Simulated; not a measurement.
# Sb2Na2Ti2O, r2SCAN: a self-consistent calculation at fixed positions

Program: an electronic-structure code (development build), plane waves with its own PAW datasets. The cell is strained, with displaced atoms. It was generated, and needn't be a real material.

## Input

Lengths are in Å, energies in eV and positions fractional. Keys for the starting density, mixing and convergence are left out.

```yaml
crystal:
  lattice:
    - [0.078325, 4.127669, 0.060732]
    - [4.104268, 0.078325, -0.016368]
    - [2.123929, 1.981917, -8.43559]
  atoms:
    - { symbol: Sb, position: [0.145138, 0.135228, 0.749991] }
    - { symbol: Sb, position: [0.887585, 0.897314, 0.238722] }
    - { symbol: Na, position: [0.32021, 0.31327, 0.362528] }
    - { symbol: Na, position: [0.697941, 0.687446, 0.623684] }
    - { symbol: Ti, position: [0.473435, 0.998195, 0.99499], spin: 1.0 }
    - { symbol: Ti, position: [0.988186, 0.511816, 0.997301], spin: 1.0 }
    - { symbol: O, position: [0.495794, 0.496811, 0.99812] }
kpoints:
  mp_grid: { grid: [5, 5, 2], shift: [0.5, 0.0, 0.5] }
magnetization:
  spin_polarized: true
scf:
  occupations: { method: fermi_dirac, width: 0.0439 }
hamiltonian:
  pseudopotentials: { kind: paw }
  xc: r2scan
basis:
  ecutwfc: 500
```

## Result

- Free energy: -21558.7793 eV per cell, -3079.8256 eV per atom (its zero depends on the PAW datasets)
- Energy extrapolated to zero smearing: -21558.7717 eV per cell
- Valence electrons: 78
- k-points at the start of the run: 25
- Spin: collinear
- Total spin moment of the cell: about 1.1 μB

Electrons near each atom are the smooth valence density's integral over a sphere (radii in Å: Sb 1.40, Na 1.40, Ti 1.40, O 0.95). The spheres may overlap, only waves up to 11 Å⁻¹ are summed, and the values aren't ionic charges. The spin moments are the program's own, from other spheres that don't overlap.

| Atom | Electrons | Spin moment, μB |
|---|---|---|
| Sb 1 | 13.29 | -0.03 |
| Sb 2 | 13.30 | -0.03 |
| Na 3 | 8.29 | 0.00 |
| Na 4 | 8.29 | 0.00 |
| Ti 5 | 11.06 | 0.33 |
| Ti 6 | 11.02 | 0.40 |
| O 7 | 5.77 | -0.01 |

Long-wave Fourier components of the smooth valence density, as its integral over the cell times exp(-iG·r), in electrons:

| h k l | d, Å | Re | Im |
|---|---|---|---|
| 0 0 1 | 8.455 | 17.4 | 0.14 |
| 0 0 2 | 4.227 | -0.40 | -0.70 |
| 1 0 0 | 4.034 | 4.66 | -2.22 |
| 0 1 1 | 3.994 | 4.33 | -0.56 |
| 1 0 1 | 3.980 | 5.19 | -2.17 |
| 0 1 0 | 3.978 | 5.28 | -0.97 |
| 1 0 -1 | 3.376 | -5.33 | -0.13 |
| 0 1 2 | 3.330 | -4.90 | 2.23 |
| 0 1 -1 | 3.303 | -4.19 | 1.66 |
| 1 0 2 | 3.283 | -3.60 | -0.42 |
| 1 1 1 | 2.966 | 20.9 | -4.59 |
| 1 -1 0 | 2.854 | 20.6 | -2.83 |
| 0 0 3 | 2.818 | 26.3 | 2.28 |
| 1 1 0 | 2.811 | -18.4 | -0.54 |

This state isn't known to be the ground state.
